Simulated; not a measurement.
# Pt6Gd2, PBE: a self-consistent calculation at fixed positions

Program: an electronic-structure code (development build), plane waves with its own PAW datasets. The cell is strained, with displaced atoms. It was generated, and needn't be a real material.

## Input

Lengths are in Å, energies in eV and positions fractional. Keys for the starting density, mixing and convergence are left out.

```yaml
crystal:
  lattice:
    - [3.952583, 0.042595, -4.121474]
    - [-0.006197, 3.906672, -0.048792]
    - [3.875036, -0.05499, 4.043927]
  atoms:
    - { symbol: Pt, position: [0.248304, 0.48043, 0.721416] }
    - { symbol: Pt, position: [0.747483, 0.475808, 0.276009] }
    - { symbol: Pt, position: [0.012043, 0.0081, 0.506517] }
    - { symbol: Pt, position: [0.489773, 0.987965, 0.006525] }
    - { symbol: Pt, position: [0.220187, 0.535646, 0.23301] }
    - { symbol: Pt, position: [0.741081, 0.477706, 0.781684] }
    - { symbol: Gd, position: [0.990041, 0.00248, 0.990787] }
    - { symbol: Gd, position: [0.505383, 0.962934, 0.516122] }
kpoints:
  mp_grid: { grid: [3, 5, 3], shift: [0.5, 0.0, 0.0] }
magnetization:
  spin_polarized: false
scf:
  occupations: { method: fermi_dirac }
  lower_state_search: "off"
hamiltonian:
  pseudopotentials: { kind: paw }
  xc: pbe
basis:
  ecutwfc: 420
```

## Result

- Free energy: -93793.0108 eV per cell, -11724.1263 eV per atom (its zero depends on the PAW datasets)
- Energy extrapolated to zero smearing: -93792.1749 eV per cell
- Valence electrons: 144
- k-points at the start of the run: 23
- Spin: not polarised

Electrons near each atom are the smooth valence density's integral over a sphere (radii in Å: Pt 1.40, Gd 1.40). The spheres may overlap, only waves up to 11 Å⁻¹ are summed, and the values aren't ionic charges.

| Atom | Electrons |
|---|---|
| Pt 1 | 17.27 |
| Pt 2 | 17.20 |
| Pt 3 | 17.29 |
| Pt 4 | 17.18 |
| Pt 5 | 17.24 |
| Pt 6 | 17.27 |
| Gd 7 | 16.45 |
| Gd 8 | 16.39 |

Long-wave Fourier components of the smooth valence density, as the integral over the cell of the density times exp(-iG·r), in electrons:

| h k l | d, Å | Re | Im |
|---|---|---|---|
| 1 0 0 | 5.705 | 1.90 | -0.46 |
| 0 0 1 | 5.595 | -0.51 | 2.13 |
| 1 0 -1 | 4.081 | -0.86 | 4.36 |
| 1 0 1 | 3.913 | -0.62 | -0.35 |
| 0 1 0 | 3.906 | -0.52 | 0.56 |
| 1 1 0 | 3.245 | 3.34 | -4.51 |
| 0 1 -1 | 3.232 | -2.87 | -2.53 |
| 1 -1 0 | 3.201 | -5.49 | 2.75 |
| 0 1 1 | 3.174 | 4.34 | 0.93 |
| 1 1 -1 | 2.857 | -0.49 | 2.30 |
| 2 0 0 | 2.853 | -0.07 | -5.14 |
| 0 0 2 | 2.797 | 1.32 | -1.06 |
| 1 -1 -1 | 2.788 | -0.58 | -8.71 |
| 1 -1 1 | 2.769 | -2.49 | 3.45 |

This state isn't known to be the ground state. Spin polarisation was switched off, and a magnetic state may lie much lower.
